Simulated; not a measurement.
# I2O2Br2, PBEsol: a self-consistent calculation at fixed positions

Program: an electronic-structure code (development build), plane waves with its own PAW datasets. The cell is strained, with displaced atoms. It was generated, and needn't be a real material.

## Input

Lengths are in Å, energies in eV and positions fractional. Keys for the starting density, mixing and convergence are left out.

```yaml
crystal:
  lattice:
    - [4.293131, -0.001746, 0.111813]
    - [-0.001557, 3.584206, 0.086584]
    - [0.238842, 0.207384, 8.690847]
  atoms:
    - { symbol: I, position: [0.958391, 0.507079, 0.104986] }
    - { symbol: I, position: [0.578076, 0.075785, 0.885831] }
    - { symbol: O, position: [0.996219, 0.974764, 0.993171] }
    - { symbol: O, position: [0.495814, 0.46023, 0.00318] }
    - { symbol: Br, position: [0.056055, 0.994613, 0.328167] }
    - { symbol: Br, position: [0.602031, 0.433654, 0.667923] }
kpoints:
  mp_grid: { grid: [4, 5, 2], shift: [0.5, 0.0, 0.5] }
magnetization:
  spin_polarized: false
scf:
  occupations: { method: fermi_dirac }
  lower_state_search: "off"
hamiltonian:
  pseudopotentials: { kind: paw }
  xc: pbesol
basis:
  ecutwfc: 420
```

## Result

- Free energy: -21448.5045 eV per cell, -3574.7507 eV per atom (its zero depends on the PAW datasets)
- Energy extrapolated to zero smearing: -21448.4652 eV per cell
- Valence electrons: 60
- k-points at the start of the run: 20
- Spin: not polarised

Electrons near each atom are the smooth valence density's integral over a sphere (radii in Å: I 1.40, O 0.95, Br 1.40). The spheres may overlap, only waves up to 11 Å⁻¹ are summed, and the values aren't ionic charges.

| Atom | Electrons |
|---|---|
| I 1 | 15.44 |
| I 2 | 15.87 |
| O 3 | 5.80 |
| O 4 | 5.84 |
| Br 5 | 6.12 |
| Br 6 | 6.31 |

Long-wave Fourier components of the smooth valence density, as its integral over the cell times exp(-iG·r), in electrons:

| h k l | d, Å | Re | Im |
|---|---|---|---|
| 0 0 1 | 8.674 | 29.6 | 0.67 |
| 0 0 2 | 4.337 | 10.2 | 0.50 |
| 1 0 0 | 4.288 | 1.78 | 10.2 |
| 1 0 1 | 3.929 | -4.22 | -14.0 |
| 1 0 -1 | 3.765 | 5.99 | 25.5 |
| 0 1 0 | 3.581 | -0.83 | -6.51 |
| 0 1 1 | 3.368 | 3.43 | 4.55 |
| 0 1 -1 | 3.255 | -6.02 | -10.7 |
| 1 0 2 | 3.135 | 1.13 | -12.9 |
| 1 0 -2 | 2.971 | 0.91 | 14.1 |
| 0 0 3 | 2.891 | 4.62 | -0.26 |
| 0 1 2 | 2.829 | 2.21 | 21.9 |
| 1 -1 0 | 2.752 | -6.56 | -7.09 |
| 1 1 0 | 2.745 | -1.66 | 6.20 |

This state isn't known to be the ground state.
